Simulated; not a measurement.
# In2LiRu, PBE: a self-consistent calculation at fixed positions

Program: an electronic-structure code (development build), plane waves with its own PAW datasets. The cell is disordered. It was generated, and needn't be a real material.

## Input

Lengths are in Å, energies in eV and positions fractional. Keys for the starting density, mixing and convergence are left out.

```yaml
crystal:
  lattice:
    - [3.810375, 0.009817, -0.630247]
    - [-0.64399, 4.135314, 0.295552]
    - [0.702912, -0.479735, 4.323762]
  atoms:
    - { symbol: In, position: [0.344759, 0.810092, 0.262163] }
    - { symbol: In, position: [0.436384, 0.438067, 0.766072] }
    - { symbol: Li, position: [0.918022, 0.939441, 0.84435] }
    - { symbol: Ru, position: [0.906021, 0.26785, 0.363395] }
kpoints:
  mp_grid: { grid: [5, 4, 4], shift: [0.5, 0.5, 0.0] }
magnetization:
  spin_polarized: false
scf:
  occupations: { method: fermi_dirac }
  lower_state_search: "off"
hamiltonian:
  pseudopotentials: { kind: paw }
  xc: pbe
basis:
  ecutwfc: 420
```

## Result

- Free energy: -17277.9346 eV per cell, -4319.4836 eV per atom (its zero depends on the PAW datasets)
- Energy extrapolated to zero smearing: -17277.8864 eV per cell
- Valence electrons: 45
- k-points at the start of the run: 40
- Spin: not polarised

Electrons near each atom are the smooth valence density's integral over a sphere (radii in Å: In 1.40, Li 1.40, Ru 1.40). The spheres may overlap, only waves up to 11 Å⁻¹ are summed, and the values aren't ionic charges.

| Atom | Electrons |
|---|---|
| In 1 | 11.69 |
| In 2 | 11.65 |
| Li 3 | 3.08 |
| Ru 4 | 15.14 |

Long-wave Fourier components of the smooth valence density, as its integral over the cell times exp(-iG·r), in electrons:

| h k l | d, Å | Re | Im |
|---|---|---|---|
| 0 0 1 | 4.398 | -6.72 | -7.63 |
| 0 1 0 | 4.133 | -4.56 | -6.09 |
| 1 0 0 | 3.812 | -1.79 | -3.43 |
| 0 1 -1 | 3.113 | -1.32 | 13.8 |
| 1 -1 0 | 3.058 | -4.31 | 9.60 |
| 0 1 1 | 2.920 | 2.73 | -1.55 |
| 1 0 -1 | 2.900 | -4.56 | 4.44 |
| 1 0 1 | 2.862 | -4.61 | -9.76 |
| 1 1 0 | 2.601 | 13.2 | -6.81 |
| 1 -1 1 | 2.555 | 11.3 | 14.0 |
| 1 -1 -1 | 2.469 | -0.28 | -21.2 |
| 1 1 -1 | 2.289 | 13.0 | 6.36 |
| 0 0 2 | 2.199 | -12.1 | 9.89 |
| 1 1 1 | 2.192 | -14.9 | 4.51 |

This state isn't known to be the ground state.
